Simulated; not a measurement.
# Au2Ge2Ca2, a composed functional: a self-consistent calculation at fixed positions

Program: an electronic-structure code (development build), plane waves with its own PAW datasets. The cell is a known structure type with other elements put in, at an estimated volume. It was generated, and needn't be a real material.

## Input

Lengths are in Å, energies in eV and positions fractional. Keys for the starting density, mixing and convergence are left out.

```yaml
crystal:
  lattice:
    - [-2.20819, 3.481311, 3.812629]
    - [4.41638, 0.0, 0.0]
    - [2.20819, 3.481311, -3.812629]
  atoms:
    - { symbol: Au, position: [0.89909, 0.68259, 0.53391] }
    - { symbol: Au, position: [0.46609, 0.68259, 0.10091] }
    - { symbol: Ge, position: [0.3206, 0.013, 0.2946] }
    - { symbol: Ge, position: [0.7054, 0.013, 0.6794] }
    - { symbol: Ca, position: [0.3058, 0.3058, 0.6942] }
    - { symbol: Ca, position: [0.8876, 0.3876, 0.1124] }
kpoints:
  mp_grid: { grid: [2, 3, 2], shift: [0, 0, 0] }
magnetization:
  spin_polarized: false
scf:
  occupations: { method: fermi_dirac }
hamiltonian:
  pseudopotentials: { kind: paw }
  xc: { preset: r2scan0, exx: 0.126 }
basis:
  ecutwfc: 500
```

## Result

The hybrid ran on the mesh above. Its free energy and density were then corrected to a 4×5×4 mesh, by adding the change that an r2SCAN run showed between the two meshes.

- Free energy: -38576.5111 eV per cell, -6429.4185 eV per atom (its zero depends on the PAW datasets)
- Valence electrons: 86
- k-points at the start of the run: 6
- Spin: not polarised

Electrons near each atom are the smooth valence density's integral over a sphere (radii in Å: Au 1.40, Ge 1.40, Ca 1.40). The spheres may overlap, only waves up to 11 Å⁻¹ are summed, and the values aren't ionic charges.

| Atom | Electrons |
|---|---|
| Au 1 | 18.08 |
| Au 2 | 18.08 |
| Ge 3 | 13.16 |
| Ge 4 | 13.16 |
| Ca 5 | 8.55 |
| Ca 6 | 8.54 |

Long-wave Fourier components of the smooth valence density, as its integral over the cell times exp(-iG·r), in electrons:

| h k l | d, Å | Re | Im |
|---|---|---|---|
| 0 0 1 | 5.142 | -8.06 | -4.49 |
| 1 0 0 | 5.142 | -8.06 | 4.49 |
| 0 1 0 | 3.822 | 2.89 | 13.1 |
| 1 -1 -1 | 3.822 | 2.88 | 13.1 |
| 1 0 -1 | 3.813 | -1.05 | -13.6 |
| 0 1 1 | 3.729 | -1.96 | 0.01 |
| 1 -1 0 | 3.729 | -1.96 | -0.01 |
| 1 0 1 | 3.481 | -27.4 | 0.00 |
| 0 1 -1 | 2.666 | -13.8 | -3.93 |
| 1 1 0 | 2.666 | -13.8 | -3.93 |
| 1 -1 -2 | 2.666 | -13.8 | -3.92 |
| 2 -1 -1 | 2.666 | -13.8 | -3.92 |
| 0 1 2 | 2.574 | -11.0 | 23.3 |
| 1 1 1 | 2.574 | -11.0 | -23.3 |

This state isn't known to be the ground state.
